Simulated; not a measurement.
# V2F6, r2SCAN: a self-consistent calculation at fixed positions

Program: an electronic-structure code (development build), plane waves with its own PAW datasets. The cell is a known structure type with other elements put in, at an estimated volume. It was generated, and needn't be a real material.

## Input

Lengths are in Å, energies in eV and positions fractional. Keys for the starting density, mixing and convergence are left out.

```yaml
crystal:
  lattice:
    - [0.0, 3.84730772, 3.84730772]
    - [3.84730772, 0.0, 3.84730772]
    - [3.84730772, 3.84730772, 0.0]
  symmetry: { detect: false, time_reversal: true }
  atoms:
    - { symbol: V, position: [0.0, 0.0, 0.0], spin: 2.0 }
    - { symbol: V, position: [0.5, 0.5, 0.5], spin: 2.0 }
    - { symbol: F, position: [0.75, 0.25, 0.25] }
    - { symbol: F, position: [0.25, 0.75, 0.75] }
    - { symbol: F, position: [0.25, 0.75, 0.25] }
    - { symbol: F, position: [0.75, 0.25, 0.75] }
    - { symbol: F, position: [0.25, 0.25, 0.75] }
    - { symbol: F, position: [0.75, 0.75, 0.25] }
kpoints:
  mp_grid: { grid: [4, 4, 4], shift: [0.0, 0.0, 0.0] }
magnetization:
  spin_polarized: true
scf:
  occupations: { method: fermi_dirac, width: 0.0683 }
hamiltonian:
  pseudopotentials: { kind: paw }
  xc: r2scan
basis:
  ecutwfc: 500
```

## Result

- Free energy: -10701.3491 eV per cell, -1337.6686 eV per atom (its zero depends on the PAW datasets)
- Energy extrapolated to zero smearing: -10701.3438 eV per cell
- Valence electrons: 68
- k-points at the start of the run: 36
- Spin: collinear
- Total spin moment of the cell: about 4.0 μB

Electrons near each atom are the smooth valence density's integral over a sphere (radii in Å: V 1.40, F 0.96). The spheres may overlap, only waves up to 11 Å⁻¹ are summed, and the values aren't ionic charges. The spin moments are the program's own, from other spheres that don't overlap.

| Atom | Electrons | Spin moment, μB |
|---|---|---|
| V 1 | 12.94 | 1.54 |
| V 2 | 12.94 | 1.54 |
| F 3 | 6.79 | 0.02 |
| F 4 | 6.79 | 0.02 |
| F 5 | 6.79 | 0.02 |
| F 6 | 6.79 | 0.02 |
| F 7 | 6.79 | 0.02 |
| F 8 | 6.79 | 0.02 |

Long-wave Fourier components of the smooth valence density, as the integral over the cell of the density times exp(-iG·r), in electrons:

| h k l | d, Å | Re | Im |
|---|---|---|---|
| 0 1 0 | 4.442 | -0.02 | 0.00 |
| 1 1 1 | 4.442 | 0.02 | 0.00 |
| 1 1 0 | 3.847 | 30.9 | 0.00 |
| 0 1 1 | 3.847 | 30.9 | 0.00 |
| 1 0 1 | 3.847 | 30.9 | 0.00 |
| 1 -1 0 | 2.720 | 4.79 | 0.00 |
| 0 1 -1 | 2.720 | 4.88 | 0.00 |
| 1 0 -1 | 2.720 | 4.79 | 0.00 |
| 1 2 1 | 2.720 | 4.87 | 0.00 |
| 2 1 1 | 2.720 | 4.79 | 0.00 |
| 1 1 2 | 2.720 | 4.89 | 0.00 |
| 0 2 1 | 2.320 | -0.10 | 0.00 |
| 1 1 -1 | 2.320 | 0.03 | 0.00 |
| 1 2 0 | 2.320 | 0.03 | 0.00 |

This state isn't known to be the ground state.
